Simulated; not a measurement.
# LaS, PBE: a self-consistent calculation at fixed positions

Program: an electronic-structure code (development build), plane waves with its own PAW datasets. The cell is a known structure type with other elements put in, at an estimated volume. It was generated, and needn't be a real material.

## Input

Lengths are in Å, energies in eV and positions fractional. Keys for the starting density, mixing and convergence are left out.

```yaml
crystal:
  lattice:
    - [0.0, 2.997164, 2.997164]
    - [2.997164, 0.0, 2.997164]
    - [2.997164, 2.997164, 0.0]
  atoms:
    - { symbol: La, position: [0.5, 0.5, 0.5] }
    - { symbol: S, position: [0.0, 0.0, 0.0] }
kpoints:
  mp_grid: { grid: [5, 5, 5], shift: [0.0, 0.0, 0.0] }
magnetization:
  spin_polarized: false
scf:
  occupations: { method: gaussian, width: 0.143 }
  lower_state_search: "off"
hamiltonian:
  pseudopotentials: { kind: paw }
  xc: pbe
basis:
  ecutwfc: 420
```

## Result

- Free energy: -7156.4821 eV per cell, -3578.2410 eV per atom (its zero depends on the PAW datasets)
- Energy extrapolated to zero smearing: -7156.4742 eV per cell
- Valence electrons: 17
- k-points at the start of the run: 10
- Spin: not polarised

Electrons near each atom are the smooth valence density's integral over a sphere (radii in Å: La 1.40, S 1.32). The spheres may overlap, only waves up to 11 Å⁻¹ are summed, and the values aren't ionic charges.

| Atom | Electrons |
|---|---|
| La 1 | 8.20 |
| S 2 | 5.38 |

Long-wave Fourier components of the smooth valence density, as its integral over the cell times exp(-iG·r), in electrons:

| h k l | d, Å | Re | Im |
|---|---|---|---|
| 0 0 1 | 3.461 | -1.67 | 0.00 |
| 0 1 0 | 3.461 | -1.67 | 0.00 |
| 1 0 0 | 3.461 | -1.67 | 0.00 |
| 1 1 1 | 3.461 | -1.67 | 0.00 |
| 0 1 1 | 2.997 | 6.64 | 0.00 |
| 1 0 1 | 2.997 | 6.64 | 0.00 |
| 1 1 0 | 2.997 | 6.64 | 0.00 |
| 0 1 -1 | 2.119 | 2.78 | 0.00 |
| 1 0 -1 | 2.119 | 2.78 | 0.00 |
| 1 1 2 | 2.119 | 2.78 | 0.00 |
| 1 2 1 | 2.119 | 2.78 | 0.00 |
| 1 -1 0 | 2.119 | 2.78 | 0.00 |
| 2 1 1 | 2.119 | 2.78 | 0.00 |
| 0 1 2 | 1.807 | -0.52 | 0.00 |

This state isn't known to be the ground state.
